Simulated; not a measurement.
# ReCl, r2SCAN: a self-consistent calculation at fixed positions

Program: an electronic-structure code (development build), plane waves with its own PAW datasets. The cell is a slab in vacuum. It was generated, and needn't be a real material.

## Input

Lengths are in Å, energies in eV and positions fractional. Keys for the starting density, mixing and convergence are left out.

```yaml
crystal:
  lattice:
    - [3.90028, 0.0, 0.0]
    - [2.084044, 3.357475, 0.0]
    - [0.0, 0.0, 18.54294563]
  atoms:
    - { symbol: Re, position: [0.324234, 0.197662, 0.54160465] }
    - { symbol: Cl, position: [0.61259, 0.577857, 0.45839535] }
kpoints:
  mp_grid: { grid: [5, 5, 1], shift: [0.0, 0.0, 0.0] }
magnetization:
  spin_polarized: false
scf:
  occupations: { method: fermi_dirac }
  lower_state_search: "off"
hamiltonian:
  pseudopotentials: { kind: paw }
  xc: r2scan
efield:
  axis: 3
  dipole_correction: true
basis:
  ecutwfc: 500
```

## Result

- Free energy: -11958.3232 eV per cell, -5979.1616 eV per atom (its zero depends on the PAW datasets)
- Energy extrapolated to zero smearing: -11958.2347 eV per cell
- Valence electrons: 22
- k-points at the start of the run: 13
- Spin: not polarised

Electrons near each atom are the smooth valence density's integral over a sphere (radii in Å: Re 1.40, Cl 1.28). The spheres may overlap, only waves up to 11 Å⁻¹ are summed, and the values aren't ionic charges.

| Atom | Electrons |
|---|---|
| Re 1 | 12.91 |
| Cl 2 | 6.12 |

Long-wave Fourier components of the smooth valence density, as its integral over the cell times exp(-iG·r), in electrons:

| h k l | d, Å | Re | Im |
|---|---|---|---|
| 0 0 1 | 18.543 | -20.8 | 2.03 |
| 0 0 2 | 9.271 | 17.7 | -3.70 |
| 0 0 3 | 6.181 | -13.2 | 4.80 |
| 0 0 4 | 4.636 | 8.28 | -5.30 |
| 0 0 5 | 3.709 | -3.75 | 5.28 |
| 1 1 0 | 3.430 | -7.61 | -2.51 |
| 1 1 1 | 3.373 | 6.00 | -0.29 |
| 1 1 -1 | 3.373 | 8.53 | 5.04 |
| 0 1 0 | 3.357 | -0.53 | -6.64 |
| 1 0 0 | 3.314 | -6.95 | -5.36 |
| 0 1 1 | 3.304 | 3.11 | 7.99 |
| 0 1 -1 | 3.304 | -2.13 | 4.70 |
| 1 0 1 | 3.262 | 9.21 | 4.88 |
| 1 0 -1 | 3.262 | 4.01 | 5.39 |

This state isn't known to be the ground state.
